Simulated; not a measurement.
# Sr2H2I2RhAl2Li, r2SCAN: a self-consistent calculation at fixed positions

Program: an electronic-structure code (development build), plane waves with its own PAW datasets. The cell is a stack of two films. It was generated, and needn't be a real material.

## Input

Lengths are in Å, energies in eV and positions fractional. Keys for the starting density, mixing and convergence are left out.

```yaml
crystal:
  lattice:
    - [4.387394, -0.004674, 0.01338]
    - [-0.004674, 4.22196, 0.01599]
    - [0.039212, 0.046861, 12.275583]
  atoms:
    - { symbol: Sr, position: [0.839951, 0.449624, 0.655772] }
    - { symbol: Sr, position: [0.341362, 0.909053, 0.387582] }
    - { symbol: H, position: [0.900312, 0.874992, 0.521354] }
    - { symbol: H, position: [0.367828, 0.370301, 0.510815] }
    - { symbol: I, position: [0.859383, 0.386652, 0.314045] }
    - { symbol: I, position: [0.384914, 0.968515, 0.049835] }
    - { symbol: Rh, position: [0.845067, 0.505512, 0.887931] }
    - { symbol: Al, position: [0.422782, 0.46076, 0.778993] }
    - { symbol: Al, position: [0.886551, 0.947029, 0.778234] }
    - { symbol: Li, position: [0.380211, 0.996535, 0.899188] }
kpoints:
  mp_grid: { grid: [4, 4, 2], shift: [0.0, 0.0, 0.0] }
magnetization:
  spin_polarized: true
scf:
  occupations: { method: fermi_dirac, width: 0.0109 }
hamiltonian:
  pseudopotentials: { kind: paw }
  xc: r2scan
basis:
  ecutwfc: 500
```

## Result

- Free energy: -29898.2962 eV per cell, -2989.8296 eV per atom (its zero depends on the PAW datasets)
- Energy extrapolated to zero smearing: -29898.2961 eV per cell
- Valence electrons: 82
- k-points at the start of the run: 20
- Spin: collinear
- Total spin moment of the cell: about 0.6 μB

Electrons near each atom are the smooth valence density's integral over a sphere (radii in Å: Sr 1.40, H 0.66, I 1.40, Rh 1.40, Al 1.40, Li 1.40). The spheres may overlap, only waves up to 11 Å⁻¹ are summed, and the values aren't ionic charges. The spin moments are the program's own, from other spheres that don't overlap.

| Atom | Electrons | Spin moment, μB |
|---|---|---|
| Sr 1 | 8.40 | 0.03 |
| Sr 2 | 8.02 | 0.00 |
| H 3 | 0.61 | 0.06 |
| H 4 | 0.61 | 0.00 |
| I 5 | 15.22 | 0.01 |
| I 6 | 15.25 | 0.00 |
| Rh 7 | 16.38 | 0.13 |
| Al 8 | 2.42 | 0.01 |
| Al 9 | 2.39 | 0.07 |
| Li 10 | 4.31 | 0.00 |

Long-wave Fourier components of the smooth valence density, as its integral over the cell times exp(-iG·r), in electrons:

| h k l | d, Å | Re | Im |
|---|---|---|---|
| 0 0 1 | 12.275 | 10.7 | -0.49 |
| 0 0 2 | 6.138 | 1.31 | 20.7 |
| 1 0 0 | 4.387 | 4.41 | 11.4 |
| 0 1 0 | 4.222 | -9.08 | -3.87 |
| 1 0 1 | 4.140 | -15.3 | 0.77 |
| 1 0 -1 | 4.123 | 0.50 | -7.73 |
| 0 0 3 | 4.092 | 17.9 | 1.84 |
| 0 1 1 | 4.002 | 3.04 | -5.87 |
| 0 1 -1 | 3.983 | 10.0 | 14.9 |
| 1 0 2 | 3.580 | -23.8 | -4.43 |
| 1 0 -2 | 3.559 | -2.24 | -24.1 |
| 0 1 2 | 3.491 | 18.5 | -5.50 |
| 0 1 -2 | 3.466 | 14.7 | 21.6 |
| 0 0 4 | 3.069 | -14.7 | -12.3 |

This state isn't known to be the ground state.
